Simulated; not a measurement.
# Se4Au4, PBEsol with spin-orbit coupling: a self-consistent calculation at fixed positions

Program: an electronic-structure code (development build), plane waves with its own PAW datasets. The cell matches entry 1510297 of the Crystallography Open Database, at 1.024 times its volume per atom.

## Input

Lengths are in Å, energies in eV and positions fractional. Keys for the starting density, mixing and convergence are left out.

```yaml
crystal:
  lattice:
    - [0.0, 3.718655, 0.0]
    - [6.148378, -1.859328, 0.0]
    - [1.933419, 0.0, -8.275641]
  atoms:
    - { symbol: Se, position: [0.329, 0.658, 0.313] }
    - { symbol: Se, position: [0.671, 0.342, 0.687] }
    - { symbol: Se, position: [0.393, 0.786, 0.725] }
    - { symbol: Se, position: [0.607, 0.214, 0.275] }
    - { symbol: Au, position: [0.3547, 0.7094, 0.0192] }
    - { symbol: Au, position: [0.6453, 0.2906, 0.9808] }
    - { symbol: Au, position: [0.0335, 0.067, 0.7039] }
    - { symbol: Au, position: [0.9665, 0.933, 0.2961] }
kpoints:
  mp_grid: { grid: [5, 3, 2], shift: [0.0, 0.5, 0.0] }
magnetization:
  noncollinear: true
  spin_orbit: true
scf:
  occupations: { method: fermi_dirac }
hamiltonian:
  pseudopotentials: { kind: paw_fr }
  xc: pbesol
basis:
  ecutwfc: 420
```

## Result

- Free energy: -73873.1911 eV per cell, -9234.1489 eV per atom (its zero depends on the PAW datasets)
- Energy extrapolated to zero smearing: -73873.1763 eV per cell
- Valence electrons: 140
- k-points at the start of the run: 16
- Spin: spinor wavefunctions, with every site's spin moment under 0.01 μB

Electrons near each atom are the smooth valence density's integral over a sphere (radii in Å: Se 1.40, Au 1.40). The spheres may overlap, only waves up to 11 Å⁻¹ are summed, and the values aren't ionic charges.

| Atom | Electrons |
|---|---|
| Se 1 | 15.09 |
| Se 2 | 15.09 |
| Se 3 | 15.07 |
| Se 4 | 15.07 |
| Au 5 | 17.83 |
| Au 6 | 17.83 |
| Au 7 | 17.94 |
| Au 8 | 17.94 |

Long-wave Fourier components of the smooth valence density, as its integral over the cell times exp(-iG·r), in electrons:

| h k l | d, Å | Re | Im |
|---|---|---|---|
| 0 0 1 | 8.276 | 8.80 | 0.00 |
| 0 1 0 | 5.987 | 12.7 | 0.00 |
| 0 1 1 | 5.479 | -0.50 | 0.00 |
| 0 1 -1 | 4.399 | -20.9 | 0.00 |
| 0 0 2 | 4.138 | -38.0 | 0.00 |
| 0 1 2 | 3.837 | -30.9 | 0.00 |
| 1 0 0 | 3.551 | -20.3 | 0.00 |
| 1 -1 0 | 3.551 | -20.3 | 0.00 |
| 1 0 1 | 3.346 | -17.4 | 0.00 |
| 1 -1 -1 | 3.346 | -17.4 | 0.00 |
| 1 0 -1 | 3.187 | -13.0 | 0.00 |
| 1 -1 1 | 3.187 | -13.0 | 0.00 |
| 0 1 -2 | 3.091 | -14.1 | 0.00 |
| 0 2 1 | 3.045 | -30.9 | 0.00 |

This state isn't known to be the ground state.
